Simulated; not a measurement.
# Ti6Gd4C2, a composed functional +U: a self-consistent calculation at fixed positions

Program: an electronic-structure code (development build), plane waves with its own PAW datasets. The cell is disordered. It was generated, and needn't be a real material.

## Input

Lengths are in Å, energies in eV and positions fractional. Keys for the starting density, mixing and convergence are left out.

```yaml
crystal:
  lattice:
    - [6.12495, -0.135698, 1.592988]
    - [0.323456, 5.813345, -0.26096]
    - [-1.01793, -1.240826, 6.534176]
  atoms:
    - { symbol: Ti, position: [0.342979, 0.367974, 0.496903] }
    - { symbol: Ti, position: [0.543051, 0.149975, 0.734976] }
    - { symbol: Gd, position: [0.992426, 0.089544, 0.585397] }
    - { symbol: Gd, position: [0.226629, 0.488639, 0.968205] }
    - { symbol: Gd, position: [0.723506, 0.496177, 0.037529] }
    - { symbol: Gd, position: [0.669772, 0.660382, 0.65042] }
    - { symbol: Ti, position: [0.046534, 0.940823, 0.952602] }
    - { symbol: Ti, position: [0.652534, 0.925837, 0.348161] }
    - { symbol: Ti, position: [0.447805, 0.924988, 0.031512] }
    - { symbol: Ti, position: [0.992107, 0.433781, 0.337974] }
    - { symbol: C, position: [0.797507, 0.158958, 0.168206] }
    - { symbol: C, position: [0.017537, 0.516559, 0.693333] }
kpoints:
  mp_grid: { grid: [3, 3, 3], shift: [0.0, 0.5, 0.0] }
magnetization:
  spin_polarized: false
scf:
  occupations: { method: fermi_dirac, width: 0.0617 }
hamiltonian:
  pseudopotentials: { kind: paw }
  xc:
    exchange: { pbe: { weight: 1.0, kappa: 0.752, mu: 0.11 } }
    correlation: lda
  hubbard:
    projectors: atomic
    sites:
      - { species: Gd, l: f, u_eff: 2.82 }
      - { species: Ti, l: d, u_eff: 2.77 }
basis:
  ecutwfc: 420
```

## Result

- Free energy: -52461.2027 eV per cell, -4371.7669 eV per atom (its zero depends on the PAW datasets)
- Energy extrapolated to zero smearing: -52461.1154 eV per cell
- Valence electrons: 152
- k-points at the start of the run: 14
- Spin: not polarised

Electrons near each atom are the smooth valence density's integral over a sphere (radii in Å: Ti 1.40, Gd 1.40, C 1.06). The spheres may overlap, only waves up to 11 Å⁻¹ are summed, and the values aren't ionic charges.

| Atom | Electrons |
|---|---|
| Ti 1 | 10.89 |
| Ti 2 | 11.11 |
| Gd 3 | 16.15 |
| Gd 4 | 16.22 |
| Gd 5 | 16.21 |
| Gd 6 | 16.29 |
| Ti 7 | 10.86 |
| Ti 8 | 11.07 |
| Ti 9 | 10.95 |
| Ti 10 | 11.02 |
| C 11 | 3.65 |
| C 12 | 3.66 |

Eigenvalues of the Hubbard occupation matrices (for one spin):

- Ti 1 3d: 0.19 0.28 0.37 0.43 0.61
- Ti 2 3d: 0.28 0.31 0.39 0.46 0.59
- Gd 3 4f: 0.01 0.01 0.02 0.94 0.96 0.97 0.98
- Gd 4 4f: 0.01 0.01 0.02 0.94 0.95 0.96 0.97
- Gd 5 4f: 0.01 0.01 0.01 0.93 0.96 0.96 0.97
- Gd 6 4f: 0.01 0.01 0.02 0.94 0.95 0.96 0.97
- Ti 7 3d: 0.14 0.19 0.32 0.58 0.63
- Ti 8 3d: 0.18 0.31 0.38 0.52 0.59
- Ti 9 3d: 0.19 0.29 0.42 0.44 0.57
- Ti 10 3d: 0.24 0.32 0.34 0.49 0.55

Long-wave Fourier components of the smooth valence density, as its integral over the cell times exp(-iG·r), in electrons:

| h k l | d, Å | Re | Im |
|---|---|---|---|
| 0 0 1 | 6.499 | 5.74 | 14.2 |
| 1 0 0 | 6.290 | 0.93 | 14.2 |
| 0 1 0 | 5.658 | -9.55 | -6.31 |
| 0 1 -1 | 4.885 | -8.28 | 8.83 |
| 1 0 1 | 4.791 | -1.77 | -12.6 |
| 1 1 0 | 4.308 | -14.4 | -5.21 |
| 1 0 -1 | 4.290 | -7.60 | -5.31 |
| 1 -1 0 | 4.112 | 9.94 | 12.9 |
| 1 -1 1 | 3.940 | -10.1 | 2.70 |
| 0 1 1 | 3.837 | -8.47 | 13.2 |
| 1 1 -1 | 3.781 | 11.8 | -10.6 |
| 1 1 1 | 3.426 | 6.58 | 4.54 |
| 0 0 2 | 3.249 | 26.6 | -11.0 |
| 0 1 -2 | 3.164 | -9.46 | 1.19 |

This state isn't known to be the ground state.
